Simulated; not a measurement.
# Zn2TlSe6, PBE: a self-consistent calculation at fixed positions

Program: an electronic-structure code (development build), plane waves with its own PAW datasets. The cell is a known structure type with other elements put in, at an estimated volume. It was generated, and needn't be a real material.

## Input

Lengths are in Å, energies in eV and positions fractional. Keys for the starting density, mixing and convergence are left out.

```yaml
crystal:
  lattice:
    - [0.0, 5.42862, 0.0]
    - [3.948665, 0.0, 0.0]
    - [1.974332, 2.71431, -10.581721]
  atoms:
    - { symbol: Zn, position: [0.32106, 0.82106, 0.35788] }
    - { symbol: Zn, position: [0.67894, 0.17894, 0.64212] }
    - { symbol: Tl, position: [0.0, 0.0, 0.0] }
    - { symbol: Se, position: [0.22596, 0.22596, 0.54808] }
    - { symbol: Se, position: [0.77404, 0.77404, 0.45192] }
    - { symbol: Se, position: [0.63949, 0.39599, 0.20802] }
    - { symbol: Se, position: [0.15249, 0.39599, 0.20802] }
    - { symbol: Se, position: [0.36051, 0.60401, 0.79198] }
    - { symbol: Se, position: [0.84751, 0.60401, 0.79198] }
kpoints:
  mp_grid: { grid: [4, 5, 2], shift: [0.0, 0.0, 0.5] }
magnetization:
  spin_polarized: false
scf:
  occupations: { method: gaussian, width: 0.0654 }
  lower_state_search: "off"
hamiltonian:
  pseudopotentials: { kind: paw }
  xc: pbe
total_charge: 1
basis:
  ecutwfc: 420
```

## Result

- Free energy: -50903.1408 eV per cell, -5655.9045 eV per atom (its zero depends on the PAW datasets)
- Energy extrapolated to zero smearing: -50903.1336 eV per cell
- Valence electrons: 132
- k-points at the start of the run: 20
- Spin: not polarised

Electrons near each atom are the smooth valence density's integral over a sphere (radii in Å: Zn 1.40, Tl 1.40, Se 1.40). The spheres may overlap, only waves up to 11 Å⁻¹ are summed, and the values aren't ionic charges.

| Atom | Electrons |
|---|---|
| Zn 1 | 10.83 |
| Zn 2 | 10.83 |
| Tl 3 | 11.10 |
| Se 4 | 14.60 |
| Se 5 | 14.60 |
| Se 6 | 14.71 |
| Se 7 | 14.71 |
| Se 8 | 14.71 |
| Se 9 | 14.71 |

Long-wave Fourier components of the smooth valence density, as its integral over the cell times exp(-iG·r), in electrons:

| h k l | d, Å | Re | Im |
|---|---|---|---|
| 0 0 1 | 10.582 | -15.6 | 0.00 |
| 0 0 2 | 5.291 | -19.2 | 0.00 |
| 1 0 0 | 5.258 | 3.61 | 0.00 |
| 1 0 1 | 5.258 | 3.61 | 0.00 |
| 1 0 2 | 4.302 | 17.6 | 0.00 |
| 1 0 -1 | 4.302 | 17.7 | 0.00 |
| 0 1 0 | 3.882 | -19.0 | 0.00 |
| 0 1 1 | 3.882 | -19.0 | 0.00 |
| 0 0 3 | 3.527 | -24.1 | 0.00 |
| 0 1 2 | 3.446 | -2.02 | 0.00 |
| 0 1 -1 | 3.446 | -2.02 | 0.00 |
| 1 0 3 | 3.338 | 11.4 | 0.00 |
| 1 0 -2 | 3.338 | 11.4 | 0.00 |
| 1 1 1 | 3.193 | 14.4 | 0.00 |

This state isn't known to be the ground state.
